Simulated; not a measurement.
# K4Se2Br12Cl, a composed functional: a self-consistent calculation at fixed positions

Program: an electronic-structure code (development build), plane waves with its own PAW datasets. The cell is a crystal's, with a point defect. It was generated, and needn't be a real material.

## Input

Lengths are in Å, energies in eV and positions fractional. Keys for the starting density, mixing and convergence are left out.

```yaml
crystal:
  lattice:
    - [-5.266353, 0.285445, 5.333386]
    - [5.319991, 0.145515, 5.387024]
    - [-0.13993, 10.583955, 0.43096]
  atoms:
    - { symbol: K, position: [0.983597, 0.492887, 0.244717] }
    - { symbol: K, position: [0.49816, 0.003876, 0.747726] }
    - { symbol: K, position: [0.986794, 0.515622, 0.742285] }
    - { symbol: K, position: [0.53528, 0.004632, 0.259061] }
    - { symbol: Se, position: [0.999631, 0.010081, 0.002745] }
    - { symbol: Se, position: [0.51073, 0.510488, 0.506623] }
    - { symbol: Br, position: [0.228797, 0.760739, 0.500958] }
    - { symbol: Br, position: [0.761289, 0.230856, 0.006436] }
    - { symbol: Br, position: [0.005663, 0.0188, 0.221711] }
    - { symbol: Br, position: [0.484503, 0.523562, 0.732237] }
    - { symbol: Br, position: [0.213536, 0.739723, 0.001726] }
    - { symbol: Br, position: [0.714055, 0.252964, 0.492339] }
    - { symbol: Br, position: [0.026492, 0.983531, 0.764015] }
    - { symbol: Br, position: [0.490083, 0.511468, 0.251213] }
    - { symbol: Br, position: [0.248198, 0.236419, 0.990221] }
    - { symbol: Br, position: [0.764293, 0.756113, 0.506552] }
    - { symbol: Br, position: [0.267553, 0.279617, 0.504823] }
    - { symbol: Br, position: [0.768367, 0.747217, 0.986204] }
    - { symbol: Cl, position: [0.974313, 0.134559, 0.415181] }
kpoints:
  mp_grid: { grid: [3, 3, 2], shift: [0.0, 0.0, 0.5] }
magnetization:
  spin_polarized: false
scf:
  occupations: { method: gaussian, width: 0.0175 }
  lower_state_search: "off"
hamiltonian:
  pseudopotentials: { kind: paw }
  xc:
    exchange: { pbe: { weight: 1.0, kappa: 1.003, mu: 0.2615 } }
    correlation: pbesol
total_charge: 1
basis:
  ecutwfc: 420
```

## Result

- Free energy: -52103.1890 eV per cell, -2742.2731 eV per atom (its zero depends on the PAW datasets)
- Energy extrapolated to zero smearing: -52103.1886 eV per cell
- Valence electrons: 158
- k-points at the start of the run: 9
- Spin: not polarised

Electrons near each atom are the smooth valence density's integral over a sphere (radii in Å: K 1.40, Se 1.40, Br 1.40, Cl 1.28). The spheres may overlap, only waves up to 11 Å⁻¹ are summed, and the values aren't ionic charges.

| Atom | Electrons |
|---|---|
| K 1 | 7.78 |
| K 2 | 7.77 |
| K 3 | 7.78 |
| K 4 | 7.78 |
| Se 5 | 14.97 |
| Se 6 | 14.83 |
| Br 7 | 5.96 |
| Br 8 | 6.07 |
| Br 9 | 6.25 |
| Br 10 | 6.07 |
| Br 11 | 6.04 |
| Br 12 | 6.18 |
| Br 13 | 6.01 |
| Br 14 | 6.01 |
| Br 15 | 6.02 |
| Br 16 | 6.03 |
| Br 17 | 6.04 |
| Br 18 | 6.01 |
| Cl 19 | 6.32 |

Long-wave Fourier components of the smooth valence density, as its integral over the cell times exp(-iG·r), in electrons:

| h k l | d, Å | Re | Im |
|---|---|---|---|
| 0 0 1 | 10.555 | -5.37 | -2.08 |
| 0 1 0 | 7.566 | 4.15 | -2.87 |
| 1 0 0 | 7.479 | 8.00 | 2.80 |
| 1 0 1 | 6.333 | 32.7 | -5.26 |
| 0 1 1 | 6.263 | 22.3 | -0.79 |
| 0 1 -1 | 6.042 | 33.5 | 3.96 |
| 1 0 -1 | 5.895 | 25.1 | 1.97 |
| 1 1 0 | 5.347 | 24.2 | -1.20 |
| 1 -1 0 | 5.292 | 23.2 | 2.80 |
| 0 0 2 | 5.278 | 23.2 | 1.36 |
| 1 1 1 | 4.934 | -3.81 | -1.84 |
| 1 -1 1 | 4.782 | 4.46 | -1.75 |
| 1 -1 -1 | 4.680 | -7.27 | -2.12 |
| 1 1 -1 | 4.621 | -1.00 | 5.23 |

This state isn't known to be the ground state.
